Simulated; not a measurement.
# Ru8Nd4, PBE: a self-consistent calculation at fixed positions

Program: an electronic-structure code (development build), plane waves with its own PAW datasets. The cell matches entry 1539330 of the Crystallography Open Database, at 1.034 times its volume per atom.

## Input

Lengths are in Å, energies in eV and positions fractional. Keys for the starting density, mixing and convergence are left out.

```yaml
crystal:
  lattice:
    - [3.86100793, 3.86100793, 7.72201585]
    - [-3.86100793, 3.86100793, 0.0]
    - [3.86100793, 3.86100793, 0.0]
  atoms:
    - { symbol: Ru, position: [0.125, 0.5, 0.625], spin: 2.0 }
    - { symbol: Ru, position: [0.625, 0.0, 0.625], spin: 2.0 }
    - { symbol: Ru, position: [0.375, 0.75, 0.625], spin: 2.0 }
    - { symbol: Ru, position: [0.875, 0.25, 0.625], spin: 2.0 }
    - { symbol: Ru, position: [0.125, 0.5, 0.125], spin: 2.0 }
    - { symbol: Ru, position: [0.625, 0.0, 0.125], spin: 2.0 }
    - { symbol: Ru, position: [0.375, 0.25, 0.625], spin: 2.0 }
    - { symbol: Ru, position: [0.875, 0.75, 0.625], spin: 2.0 }
    - { symbol: Nd, position: [0.0, 0.0, 0.0], spin: 3.0 }
    - { symbol: Nd, position: [0.5, 0.5, 0.0], spin: 3.0 }
    - { symbol: Nd, position: [0.25, 0.0, 0.25], spin: 3.0 }
    - { symbol: Nd, position: [0.75, 0.5, 0.25], spin: 3.0 }
kpoints:
  mp_grid: { grid: [3, 4, 4], shift: [0.5, 0.5, 0.5] }
magnetization:
  spin_polarized: true
scf:
  occupations: { method: fermi_dirac }
hamiltonian:
  pseudopotentials: { kind: paw }
  xc: pbe
basis:
  ecutwfc: 420
```

## Result

- Free energy: -76355.1054 eV per cell, -6362.9255 eV per atom (its zero depends on the PAW datasets)
- Energy extrapolated to zero smearing: -76354.6933 eV per cell
- Valence electrons: 184
- k-points at the start of the run: 24 (the crystal's symmetry wasn't imposed)
- Spin: collinear
- Total spin moment of the cell: about 9.9 μB

Electrons near each atom are the smooth valence density's integral over a sphere (radii in Å: Ru 1.40, Nd 1.40). The spheres may overlap, only waves up to 11 Å⁻¹ are summed, and the values aren't ionic charges. The spin moments are the program's own, from other spheres that don't overlap.

| Atom | Electrons | Spin moment, μB |
|---|---|---|
| Ru 1 | 15.11 | -0.39 |
| Ru 2 | 15.11 | -0.39 |
| Ru 3 | 15.11 | -0.42 |
| Ru 4 | 15.11 | -0.42 |
| Ru 5 | 15.11 | -0.39 |
| Ru 6 | 15.11 | -0.39 |
| Ru 7 | 15.11 | -0.42 |
| Ru 8 | 15.11 | -0.42 |
| Nd 9 | 11.64 | 3.15 |
| Nd 10 | 11.64 | 3.15 |
| Nd 11 | 11.64 | 3.15 |
| Nd 12 | 11.64 | 3.15 |

Long-wave Fourier components of the smooth valence density, as its integral over the cell times exp(-iG·r), in electrons:

| h k l | d, Å | Re | Im |
|---|---|---|---|
| 0 0 1 | 4.458 | -16.4 | 16.4 |
| 1 1 0 | 4.458 | -16.4 | 16.4 |
| 1 -1 0 | 4.458 | -16.4 | 16.4 |
| 2 0 1 | 4.458 | -16.4 | -16.4 |
| 0 2 0 | 2.730 | 22.8 | 0.00 |
| 2 0 2 | 2.730 | 22.8 | 0.00 |
| 1 1 -1 | 2.730 | 22.8 | 0.00 |
| 1 -1 -1 | 2.730 | 22.8 | 0.00 |
| 3 1 1 | 2.730 | 22.8 | 0.00 |
| 3 -1 1 | 2.730 | 22.8 | 0.00 |
| 0 2 1 | 2.328 | 29.4 | -29.4 |
| 0 2 -1 | 2.328 | 29.4 | 29.4 |
| 1 1 2 | 2.328 | 29.4 | 29.4 |
| 1 -1 2 | 2.328 | 29.4 | 29.4 |

This state isn't known to be the ground state. An open f shell has many self-consistent states, and a run often ends in a higher one.
